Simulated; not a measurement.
# CsYb2F7, PBE: a self-consistent calculation at fixed positions

Program: an electronic-structure code (development build), plane waves with its own PAW datasets. The cell is a known structure type with other elements put in, then strained and with its atoms displaced. It was generated, and needn't be a real material.

## Input

Lengths are in Å, energies in eV and positions fractional. Keys for the starting density, mixing and convergence are left out.

```yaml
crystal:
  lattice:
    - [6.59689, -0.008108, -0.018231]
    - [-0.005238, 4.225201, 0.058434]
    - [-2.860726, 0.08368, 5.90774]
  atoms:
    - { symbol: Cs, position: [0.502978, 0.503134, 0.996668] }
    - { symbol: Yb, position: [0.173516, 0.999724, 0.321139] }
    - { symbol: Yb, position: [0.813146, 0.018814, 0.687703] }
    - { symbol: F, position: [0.548898, 0.001895, 0.337198] }
    - { symbol: F, position: [0.457659, 0.014004, 0.665766] }
    - { symbol: F, position: [0.176611, 0.030661, 0.941758] }
    - { symbol: F, position: [0.836884, 0.992066, 0.014678] }
    - { symbol: F, position: [0.202506, 0.498554, 0.278105] }
    - { symbol: F, position: [0.792181, 0.48563, 0.700391] }
    - { symbol: F, position: [0.97851, 0.89696, 0.475392] }
kpoints:
  mp_grid: { grid: [3, 4, 3], shift: [0.0, 0.5, 0.0] }
magnetization:
  spin_polarized: false
scf:
  occupations: { method: fermi_dirac }
  lower_state_search: "off"
hamiltonian:
  pseudopotentials: { kind: paw }
  xc: pbe
basis:
  ecutwfc: 420
```

## Result

- Free energy: -38933.8540 eV per cell, -3893.3854 eV per atom (its zero depends on the PAW datasets)
- Energy extrapolated to zero smearing: -38933.5306 eV per cell
- Valence electrons: 106
- k-points at the start of the run: 18
- Spin: not polarised

Electrons near each atom are the smooth valence density's integral over a sphere (radii in Å: Cs 1.40, Yb 1.40, F 0.96). The spheres may overlap, only waves up to 11 Å⁻¹ are summed, and the values aren't ionic charges.

| Atom | Electrons |
|---|---|
| Cs 1 | 6.73 |
| Yb 2 | 22.15 |
| Yb 3 | 22.27 |
| F 4 | 6.72 |
| F 5 | 6.73 |
| F 6 | 6.70 |
| F 7 | 6.76 |
| F 8 | 6.75 |
| F 9 | 6.77 |
| F 10 | 6.78 |

Long-wave Fourier components of the smooth valence density, as its integral over the cell times exp(-iG·r), in electrons:

| h k l | d, Å | Re | Im |
|---|---|---|---|
| 1 0 0 | 5.929 | 15.1 | 1.80 |
| 0 0 1 | 5.898 | -14.2 | 1.21 |
| 1 0 -1 | 5.580 | 32.4 | 0.94 |
| 0 1 0 | 4.224 | 50.6 | -0.44 |
| 1 0 1 | 3.487 | -39.9 | -2.70 |
| 0 1 1 | 3.480 | -11.0 | -1.73 |
| 1 1 0 | 3.456 | 15.0 | 3.87 |
| 1 -1 0 | 3.425 | 13.8 | -1.65 |
| 1 -1 -1 | 3.395 | 20.4 | 7.30 |
| 0 1 -1 | 3.390 | -18.2 | -4.23 |
| 1 1 -1 | 3.341 | 14.7 | -4.12 |
| 2 0 -1 | 3.290 | 31.4 | 4.30 |
| 1 0 -2 | 3.274 | -29.8 | -3.19 |
| 2 0 0 | 2.965 | -18.3 | -0.62 |

This state isn't known to be the ground state.
